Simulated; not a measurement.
# Ce4Pd4Sn4, PBE: a self-consistent calculation at fixed positions

Program: an electronic-structure code (development build), plane waves with its own PAW datasets. The cell is a slab in vacuum. It was generated, and needn't be a real material.

## Input

Lengths are in Å, energies in eV and positions fractional. Keys for the starting density, mixing and convergence are left out.

```yaml
crystal:
  lattice:
    - [8.124713, 0.0, 0.0]
    - [0.071157, -7.653743, 0.0]
    - [0.0, 0.0, 19.74551166]
  atoms:
    - { symbol: Ce, position: [0.230032, 0.492611, 0.43174166] }
    - { symbol: Ce, position: [0.79482, 0.533709, 0.54971288] }
    - { symbol: Ce, position: [0.713067, 0.022954, 0.56952242] }
    - { symbol: Ce, position: [0.27639, 0.980075, 0.4475589] }
    - { symbol: Pd, position: [0.595383, 0.720743, 0.44075252] }
    - { symbol: Pd, position: [0.40219, 0.292252, 0.5660074] }
    - { symbol: Pd, position: [0.058295, 0.807812, 0.55247024] }
    - { symbol: Pd, position: [0.917436, 0.166747, 0.44808422] }
    - { symbol: Sn, position: [0.88662, 0.792632, 0.43047758] }
    - { symbol: Sn, position: [0.073905, 0.189765, 0.56195208] }
    - { symbol: Sn, position: [0.390465, 0.704455, 0.55236628] }
    - { symbol: Sn, position: [0.597085, 0.301808, 0.43489597] }
kpoints:
  mp_grid: { grid: [3, 3, 1], shift: [0.0, 0.0, 0.0] }
magnetization:
  spin_polarized: false
scf:
  occupations: { method: fermi_dirac, width: 0.1046 }
  lower_state_search: "off"
hamiltonian:
  pseudopotentials: { kind: paw }
  xc: pbe
efield:
  axis: 3
  dipole_correction: true
basis:
  ecutwfc: 420
```

## Result

- Free energy: -78291.0885 eV per cell, -6524.2574 eV per atom (its zero depends on the PAW datasets)
- Energy extrapolated to zero smearing: -78290.3804 eV per cell
- Valence electrons: 176
- k-points at the start of the run: 5
- Spin: not polarised

Electrons near each atom are the smooth valence density's integral over a sphere (radii in Å: Ce 1.40, Pd 1.40, Sn 1.40). The spheres may overlap, only waves up to 11 Å⁻¹ are summed, and the values aren't ionic charges.

| Atom | Electrons |
|---|---|
| Ce 1 | 9.26 |
| Ce 2 | 9.29 |
| Ce 3 | 9.26 |
| Ce 4 | 9.30 |
| Pd 5 | 17.30 |
| Pd 6 | 17.08 |
| Pd 7 | 17.22 |
| Pd 8 | 17.23 |
| Sn 9 | 12.34 |
| Sn 10 | 12.30 |
| Sn 11 | 12.26 |
| Sn 12 | 12.17 |

Long-wave Fourier components of the smooth valence density, as the integral over the cell of the density times exp(-iG·r), in electrons:

| h k l | d, Å | Re | Im |
|---|---|---|---|
| 0 0 1 | 19.745 | -161 | -0.98 |
| 0 0 2 | 9.873 | 120 | 1.45 |
| 1 0 0 | 8.124 | 3.54 | 3.48 |
| 0 1 0 | 7.654 | 7.34 | 3.53 |
| 1 0 1 | 7.513 | 5.48 | -1.98 |
| 1 0 -1 | 7.513 | -12.8 | -4.09 |
| 0 1 1 | 7.136 | -2.99 | -2.30 |
| 0 1 -1 | 7.136 | -10.7 | -5.11 |
| 0 0 3 | 6.582 | -65.9 | -1.18 |
| 1 0 2 | 6.273 | -13.0 | -0.23 |
| 1 0 -2 | 6.273 | 21.0 | 3.94 |
| 0 1 2 | 6.049 | -0.60 | 2.20 |
| 0 1 -2 | 6.049 | 11.7 | 6.06 |
| 1 1 0 | 5.597 | 19.0 | 4.25 |

This state isn't known to be the ground state. Spin polarisation was switched off, and a magnetic state may lie much lower.
